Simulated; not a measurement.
# F6CdTi, PBE +U: a self-consistent calculation at fixed positions

Program: an electronic-structure code (development build), plane waves with its own PAW datasets. The cell is a slab in vacuum. It was generated, and needn't be a real material.

## Input

Lengths are in Å, energies in eV and positions fractional. Keys for the starting density, mixing and convergence are left out.

```yaml
crystal:
  lattice:
    - [5.330998, 0.0, 0.0]
    - [2.693269, 5.016569, 0.0]
    - [0.0, 0.0, 20.86261604]
  atoms:
    - { symbol: F, position: [0.870027, 0.131725, 0.45373578] }
    - { symbol: F, position: [0.858349, 0.002411, 0.59257267] }
    - { symbol: F, position: [0.383986, 0.008587, 0.53252605] }
    - { symbol: F, position: [0.857042, 0.655538, 0.50530684] }
    - { symbol: F, position: [0.480005, 0.571158, 0.58192509] }
    - { symbol: F, position: [0.372636, 0.769328, 0.40742733] }
    - { symbol: Cd, position: [0.686424, 0.773966, 0.58572591] }
    - { symbol: Ti, position: [0.38482, 0.401764, 0.47970321] }
kpoints:
  mp_grid: { grid: [4, 4, 1], shift: [0.0, 0.0, 0.0] }
magnetization:
  spin_polarized: true
scf:
  occupations: { method: fermi_dirac }
hamiltonian:
  pseudopotentials: { kind: paw }
  xc: pbe
  hubbard:
    projectors: all-electron-ortho-atomic
    sites: [{ species: Ti, l: d, u_eff: 4.34 }]
efield:
  axis: 3
  dipole_correction: true
  amplitude: 0.173
basis:
  ecutwfc: 420
```

## Result

- Free energy: -15596.0024 eV per cell, -1949.5003 eV per atom (its zero depends on the PAW datasets)
- Energy extrapolated to zero smearing: -15595.9166 eV per cell
- Valence electrons: 74
- k-points at the start of the run: 10
- Spin: collinear
- Total spin moment of the cell: about 0.1 μB

Electrons near each atom are the smooth valence density's integral over a sphere (radii in Å: F 0.96, Cd 1.40, Ti 1.40). The spheres may overlap, only waves up to 11 Å⁻¹ are summed, and the values aren't ionic charges. The spin moments are the program's own, from other spheres that don't overlap.

| Atom | Electrons | Spin moment, μB |
|---|---|---|
| F 1 | 6.52 | -0.20 |
| F 2 | 6.64 | -0.18 |
| F 3 | 6.70 | -0.12 |
| F 4 | 6.72 | -0.09 |
| F 5 | 6.68 | -0.08 |
| F 6 | 6.47 | -0.36 |
| Cd 7 | 19.59 | -0.12 |
| Ti 8 | 9.84 | 1.04 |

Eigenvalues of the Hubbard occupation matrices (spin up; spin down):

- Ti 8 3d: 0.06 0.07 0.08 0.34 0.99; 0.02 0.04 0.04 0.06 0.13

Long-wave Fourier components of the smooth valence density, as the integral over the cell of the density times exp(-iG·r), in electrons:

| h k l | d, Å | Re | Im |
|---|---|---|---|
| 0 0 1 | 20.863 | -66.9 | 11.6 |
| 0 0 2 | 10.431 | 47.8 | -19.3 |
| 0 0 3 | 6.954 | -23.1 | 20.5 |
| 0 0 4 | 5.216 | 0.30 | -15.2 |
| 0 1 0 | 5.017 | 3.92 | 20.8 |
| 0 1 1 | 4.878 | -11.1 | -14.7 |
| 0 1 -1 | 4.878 | 5.41 | -19.5 |
| 1 1 0 | 4.718 | -4.40 | -1.11 |
| 1 0 0 | 4.697 | -16.2 | 14.4 |
| 1 1 1 | 4.602 | 3.88 | -8.08 |
| 1 1 -1 | 4.602 | 5.09 | 8.64 |
| 1 0 1 | 4.582 | 3.13 | -15.1 |
| 1 0 -1 | 4.582 | 25.5 | -9.19 |
| 0 1 2 | 4.521 | 14.6 | 3.54 |

This state isn't known to be the ground state.
